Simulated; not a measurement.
# Au3K2, a composed functional: a self-consistent calculation at fixed positions

Program: an electronic-structure code (development build), plane waves with its own PAW datasets. The cell matches entry 7209415 of the Crystallography Open Database, at 1.037 times its volume per atom.

## Input

Lengths are in Å, energies in eV and positions fractional. Keys for the starting density, mixing and convergence are left out.

```yaml
crystal:
  lattice:
    - [-2.46695141, 2.80620151, 5.06243731]
    - [2.46695141, -2.80620151, 5.06243731]
    - [2.46695141, 2.80620151, -5.06243731]
  atoms:
    - { symbol: Au, position: [0.0, 0.0, 0.0] }
    - { symbol: Au, position: [0.2536, 0.5, 0.7536] }
    - { symbol: Au, position: [0.7464, 0.5, 0.2464] }
    - { symbol: K, position: [0.697, 0.197, 0.5] }
    - { symbol: K, position: [0.303, 0.803, 0.5] }
kpoints:
  mp_grid: { grid: [4, 4, 5], shift: [0.0, 0.0, 0.0] }
magnetization:
  spin_polarized: false
scf:
  occupations: { method: fermi_dirac }
  lower_state_search: "off"
hamiltonian:
  pseudopotentials: { kind: paw }
  xc: { exchange: r2scan, correlation: pbe }
basis:
  ecutwfc: 500
```

## Result

- Free energy: -42571.5797 eV per cell, -8514.3159 eV per atom (its zero depends on the PAW datasets)
- Energy extrapolated to zero smearing: -42571.5607 eV per cell
- Valence electrons: 75
- k-points at the start of the run: 42
- Spin: not polarised

Electrons near each atom are the smooth valence density's integral over a sphere (radii in Å: Au 1.40, K 1.40). The spheres may overlap, only waves up to 11 Å⁻¹ are summed, and the values aren't ionic charges.

| Atom | Electrons |
|---|---|
| Au 1 | 17.81 |
| Au 2 | 17.83 |
| Au 3 | 17.83 |
| K 4 | 7.85 |
| K 5 | 7.85 |

Long-wave Fourier components of the smooth valence density, as its integral over the cell times exp(-iG·r), in electrons:

| h k l | d, Å | Re | Im |
|---|---|---|---|
| 1 1 -1 | 5.062 | 37.0 | 0.00 |
| 0 1 -1 | 4.909 | 10.5 | 0.00 |
| 1 0 0 | 4.909 | 10.5 | 0.00 |
| 1 0 -1 | 4.435 | -10.8 | 0.00 |
| 0 1 0 | 4.435 | -10.8 | 0.00 |
| 0 0 1 | 3.706 | 2.56 | 0.00 |
| 1 -1 0 | 3.706 | 2.57 | 0.00 |
| 1 1 0 | 2.990 | 20.2 | 0.00 |
| 1 1 -2 | 2.990 | 20.2 | 0.00 |
| 2 0 -1 | 2.990 | 20.2 | 0.00 |
| 0 2 -1 | 2.990 | 20.2 | 0.00 |
| 1 2 -2 | 2.892 | 19.0 | 0.00 |
| 2 1 -1 | 2.892 | 19.0 | 0.00 |
| 1 -1 1 | 2.806 | -1.46 | 0.00 |

This state isn't known to be the ground state.
